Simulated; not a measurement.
# MnO, HSE06: a self-consistent calculation at fixed positions

Program: an electronic-structure code (development build), plane waves with its own PAW datasets. The cell is a known structure type with other elements put in, then strained and with its atoms displaced. It was generated, and needn't be a real material.

## Input

Lengths are in Å, energies in eV and positions fractional. Keys for the starting density, mixing and convergence are left out.

```yaml
crystal:
  lattice:
    - [-0.030653, 2.005956, 1.998545]
    - [2.006564, -0.01448, 1.982372]
    - [2.011193, 1.994412, -0.019109]
  atoms:
    - { symbol: Mn, position: [0.974767, 0.010464, 0.992313], spin: 4.5 }
    - { symbol: O, position: [0.525628, 0.485678, 0.496805] }
kpoints:
  mp_grid: { grid: [8, 8, 8], shift: [0, 0, 0] }
magnetization:
  spin_polarized: true
scf:
  occupations: { method: gaussian, width: 0.0352 }
hamiltonian:
  pseudopotentials: { kind: paw }
  xc: hse06
basis:
  ecutwfc: 420
```

## Result

- Free energy: -4464.9448 eV per cell, -2232.4724 eV per atom (its zero depends on the PAW datasets)
- Energy extrapolated to zero smearing: -4464.9447 eV per cell
- Valence electrons: 21
- k-points at the start of the run: 260
- Spin: collinear
- Total spin moment of the cell: about 4.9 μB

Electrons near each atom are the smooth valence density's integral over a sphere (radii in Å: Mn 1.40, O 0.95). The spheres may overlap, only waves up to 11 Å⁻¹ are summed, and the values aren't ionic charges. The spin moments are the program's own, from other spheres that don't overlap.

| Atom | Electrons | Spin moment, μB |
|---|---|---|
| Mn 1 | 15.40 | 3.87 |
| O 2 | 5.99 | 0.31 |

Long-wave Fourier components of the smooth valence density, as its integral over the cell times exp(-iG·r), in electrons:

| h k l | d, Å | Re | Im |
|---|---|---|---|
| 1 0 0 | 2.344 | 5.02 | 1.99 |
| 0 0 1 | 2.326 | 5.05 | 0.35 |
| 0 1 0 | 2.319 | 5.04 | -0.91 |
| 1 1 1 | 2.297 | 4.94 | 1.41 |
| 0 1 1 | 2.024 | 10.9 | 0.21 |
| 1 0 1 | 2.007 | 10.6 | 1.14 |
| 1 1 0 | 2.000 | 10.7 | 0.49 |
| 1 0 -1 | 1.435 | 6.53 | 0.24 |
| 1 -1 0 | 1.435 | 6.40 | 0.69 |
| 0 1 -1 | 1.418 | 6.40 | -0.44 |
| 1 1 2 | 1.416 | 6.33 | 0.86 |
| 2 1 1 | 1.416 | 6.16 | 1.08 |
| 1 2 1 | 1.410 | 6.35 | 0.42 |
| 1 -1 -1 | 1.228 | 2.58 | 0.92 |

This state isn't known to be the ground state.
